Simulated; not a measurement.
# MnBr2, r2SCAN: a self-consistent calculation at fixed positions

Program: an electronic-structure code (development build), plane waves with its own PAW datasets. The cell is a known structure type with other elements put in, at an estimated volume. It was generated, and needn't be a real material.

## Input

Lengths are in Å, energies in eV and positions fractional. Keys for the starting density, mixing and convergence are left out.

```yaml
crystal:
  lattice:
    - [3.884987, 0.0, 0.0]
    - [-1.942493, 3.364498, 0.0]
    - [0.0, -2.242995, 6.137699]
  atoms:
    - { symbol: Mn, position: [0.0, 0.0, 0.0] }
    - { symbol: Br, position: [0.25, 0.5, 0.75] }
    - { symbol: Br, position: [0.75, 0.5, 0.25] }
kpoints:
  mp_grid: { grid: [5, 6, 3], shift: [0.0, 0.0, 0.5] }
magnetization:
  spin_polarized: false
scf:
  occupations: { method: fermi_dirac, width: 0.0254 }
  lower_state_search: "off"
hamiltonian:
  pseudopotentials: { kind: paw }
  xc: r2scan
basis:
  ecutwfc: 500
```

## Result

- Free energy: -9489.4945 eV per cell, -3163.1648 eV per atom (its zero depends on the PAW datasets)
- Energy extrapolated to zero smearing: -9489.4771 eV per cell
- Valence electrons: 29
- k-points at the start of the run: 46
- Spin: not polarised

Electrons near each atom are the smooth valence density's integral over a sphere (radii in Å: Mn 1.40, Br 1.40). The spheres may overlap, only waves up to 11 Å⁻¹ are summed, and the values aren't ionic charges.

| Atom | Electrons |
|---|---|
| Mn 1 | 13.90 |
| Br 2 | 6.06 |
| Br 3 | 6.06 |

Long-wave Fourier components of the smooth valence density, as its integral over the cell times exp(-iG·r), in electrons:

| h k l | d, Å | Re | Im |
|---|---|---|---|
| 0 0 1 | 6.138 | 13.4 | 0.00 |
| 0 1 -1 | 3.310 | 10.9 | 0.00 |
| 1 0 0 | 3.310 | 10.9 | 0.00 |
| 1 -1 0 | 3.310 | 10.9 | 0.00 |
| 0 1 0 | 3.160 | 4.42 | 0.00 |
| 1 0 -1 | 3.160 | 4.42 | 0.00 |
| 1 -1 1 | 3.160 | 4.42 | 0.00 |
| 0 0 2 | 3.069 | 4.58 | 0.00 |
| 1 0 1 | 2.716 | 14.3 | 0.00 |
| 0 1 -2 | 2.716 | 14.3 | 0.00 |
| 1 -1 -1 | 2.716 | 14.3 | 0.00 |
| 0 1 1 | 2.484 | 9.08 | 0.00 |
| 1 0 -2 | 2.484 | 9.08 | 0.00 |
| 1 -1 2 | 2.484 | 9.08 | 0.00 |

This state isn't known to be the ground state.
